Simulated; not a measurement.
# B2ErCo2C4Li4, PBEsol: a self-consistent calculation at fixed positions

Program: an electronic-structure code (development build), plane waves with its own PAW datasets. The cell is a stack of two films. It was generated, and needn't be a real material.

## Input

Lengths are in Å, energies in eV and positions fractional. Keys for the starting density, mixing and convergence are left out.

```yaml
crystal:
  lattice:
    - [4.667038, 0.014855, 0.009847]
    - [0.813305, -3.705799, -0.002864]
    - [0.020817, 0.012256, 9.832971]
  atoms:
    - { symbol: B, position: [0.151883, 0.353028, 0.173465] }
    - { symbol: B, position: [0.723036, 0.566548, 0.25887] }
    - { symbol: Er, position: [0.813195, 0.000485, 0.054034] }
    - { symbol: Co, position: [0.503077, 0.158379, 0.30345] }
    - { symbol: Co, position: [0.369568, 0.731862, 0.131369] }
    - { symbol: C, position: [0.011946, 0.769537, 0.61817] }
    - { symbol: C, position: [0.671196, 0.38841, 0.890234] }
    - { symbol: C, position: [0.85147, 0.604638, 0.543034] }
    - { symbol: C, position: [0.510776, 0.224653, 0.825019] }
    - { symbol: Li, position: [0.390889, 0.621289, 0.436609] }
    - { symbol: Li, position: [0.017979, 0.279982, 0.715339] }
    - { symbol: Li, position: [0.85297, 0.133588, 0.437517] }
    - { symbol: Li, position: [0.491091, 0.806466, 0.714939] }
kpoints:
  mp_grid: { grid: [4, 5, 2], shift: [0.0, 0.5, 0.0] }
magnetization:
  spin_polarized: false
scf:
  occupations: { method: fermi_dirac }
  lower_state_search: "off"
hamiltonian:
  pseudopotentials: { kind: paw }
  xc: pbesol
basis:
  ecutwfc: 420
```

## Result

- Free energy: -24256.5065 eV per cell, -1865.8851 eV per atom (its zero depends on the PAW datasets)
- Energy extrapolated to zero smearing: -24256.1615 eV per cell
- Valence electrons: 90
- k-points at the start of the run: 22
- Spin: not polarised

Electrons near each atom are the smooth valence density's integral over a sphere (radii in Å: B 1.15, Er 1.40, Co 1.39, C 1.06, Li 1.40). The spheres may overlap, only waves up to 11 Å⁻¹ are summed, and the values aren't ionic charges.

| Atom | Electrons |
|---|---|
| B 1 | 2.66 |
| B 2 | 2.64 |
| Er 3 | 20.22 |
| Co 4 | 16.92 |
| Co 5 | 16.90 |
| C 6 | 4.10 |
| C 7 | 4.31 |
| C 8 | 4.11 |
| C 9 | 4.21 |
| Li 10 | 3.01 |
| Li 11 | 3.07 |
| Li 12 | 3.35 |
| Li 13 | 3.05 |

Long-wave Fourier components of the smooth valence density, as its integral over the cell times exp(-iG·r), in electrons:

| h k l | d, Å | Re | Im |
|---|---|---|---|
| 0 0 1 | 9.833 | 18.4 | -27.1 |
| 0 0 2 | 4.916 | -1.53 | -16.5 |
| 1 0 0 | 4.562 | -17.1 | 11.8 |
| 1 0 1 | 4.145 | -4.72 | 23.5 |
| 1 0 -1 | 4.131 | 2.22 | -10.4 |
| 0 1 0 | 3.708 | 16.2 | 0.93 |
| 0 1 -1 | 3.473 | 11.6 | 15.6 |
| 0 1 1 | 3.467 | 11.5 | -3.49 |
| 1 0 2 | 3.352 | 14.2 | 2.83 |
| 1 0 -2 | 3.336 | 22.3 | 24.6 |
| 0 0 3 | 3.278 | 4.45 | -13.4 |
| 1 1 0 | 3.231 | 10.6 | 15.6 |
| 1 1 1 | 3.071 | 22.6 | 1.05 |
| 1 1 -1 | 3.068 | 5.61 | 7.54 |

This state isn't known to be the ground state.
